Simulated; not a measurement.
# Rb2LiNaF6, r2SCAN: a self-consistent calculation at fixed positions

Program: an electronic-structure code (development build), plane waves with its own PAW datasets. The cell is a known structure type with other elements put in, at an estimated volume. It was generated, and needn't be a real material.

## Input

Lengths are in Å, energies in eV and positions fractional. Keys for the starting density, mixing and convergence are left out.

```yaml
crystal:
  lattice:
    - [0.0, 4.307418, 4.307418]
    - [4.307418, 0.0, 4.307418]
    - [4.307418, 4.307418, 0.0]
  atoms:
    - { symbol: Rb, position: [0.25, 0.25, 0.25] }
    - { symbol: Rb, position: [0.75, 0.75, 0.75] }
    - { symbol: Li, position: [0.0, 0.0, 0.0] }
    - { symbol: Na, position: [0.5, 0.5, 0.5] }
    - { symbol: F, position: [0.765, 0.235, 0.235] }
    - { symbol: F, position: [0.235, 0.765, 0.235] }
    - { symbol: F, position: [0.235, 0.765, 0.765] }
    - { symbol: F, position: [0.765, 0.235, 0.765] }
    - { symbol: F, position: [0.235, 0.235, 0.765] }
    - { symbol: F, position: [0.765, 0.765, 0.235] }
kpoints:
  mp_grid: { grid: [4, 4, 4], shift: [0.0, 0.0, 0.0] }
magnetization:
  spin_polarized: false
scf:
  occupations: { method: methfessel_paxton, width: 0.0431 }
  lower_state_search: "off"
hamiltonian:
  pseudopotentials: { kind: paw }
  xc: r2scan
total_charge: 1
basis:
  ecutwfc: 500
```

## Result

- Free energy: -13112.8963 eV per cell, -1311.2896 eV per atom (its zero depends on the PAW datasets)
- Energy extrapolated to zero smearing: -13112.8973 eV per cell
- Valence electrons: 71
- k-points at the start of the run: 8
- Spin: not polarised

Electrons near each atom are the smooth valence density's integral over a sphere (radii in Å: Rb 1.40, Li 1.40, Na 1.40, F 0.96). The spheres may overlap, only waves up to 11 Å⁻¹ are summed, and the values aren't ionic charges.

| Atom | Electrons |
|---|---|
| Rb 1 | 7.43 |
| Rb 2 | 7.43 |
| Li 3 | 3.39 |
| Na 4 | 8.41 |
| F 5 | 6.50 |
| F 6 | 6.50 |
| F 7 | 6.50 |
| F 8 | 6.50 |
| F 9 | 6.50 |
| F 10 | 6.50 |

Long-wave Fourier components of the smooth valence density, as its integral over the cell times exp(-iG·r), in electrons:

| h k l | d, Å | Re | Im |
|---|---|---|---|
| 0 0 1 | 4.974 | -1.82 | 0.00 |
| 0 1 0 | 4.974 | -1.82 | 0.00 |
| 1 0 0 | 4.974 | -1.82 | 0.00 |
| 1 1 1 | 4.974 | -1.82 | 0.00 |
| 0 1 1 | 4.307 | 10.6 | 0.00 |
| 1 0 1 | 4.307 | 10.6 | 0.00 |
| 1 1 0 | 4.307 | 10.6 | 0.00 |
| 0 1 -1 | 3.046 | 6.59 | 0.00 |
| 1 0 -1 | 3.046 | 6.59 | 0.00 |
| 1 1 2 | 3.046 | 6.59 | 0.00 |
| 1 2 1 | 3.046 | 6.59 | 0.00 |
| 1 -1 0 | 3.046 | 6.59 | 0.00 |
| 2 1 1 | 3.046 | 6.59 | 0.00 |
| 0 1 2 | 2.598 | -5.45 | 0.00 |

This state isn't known to be the ground state.
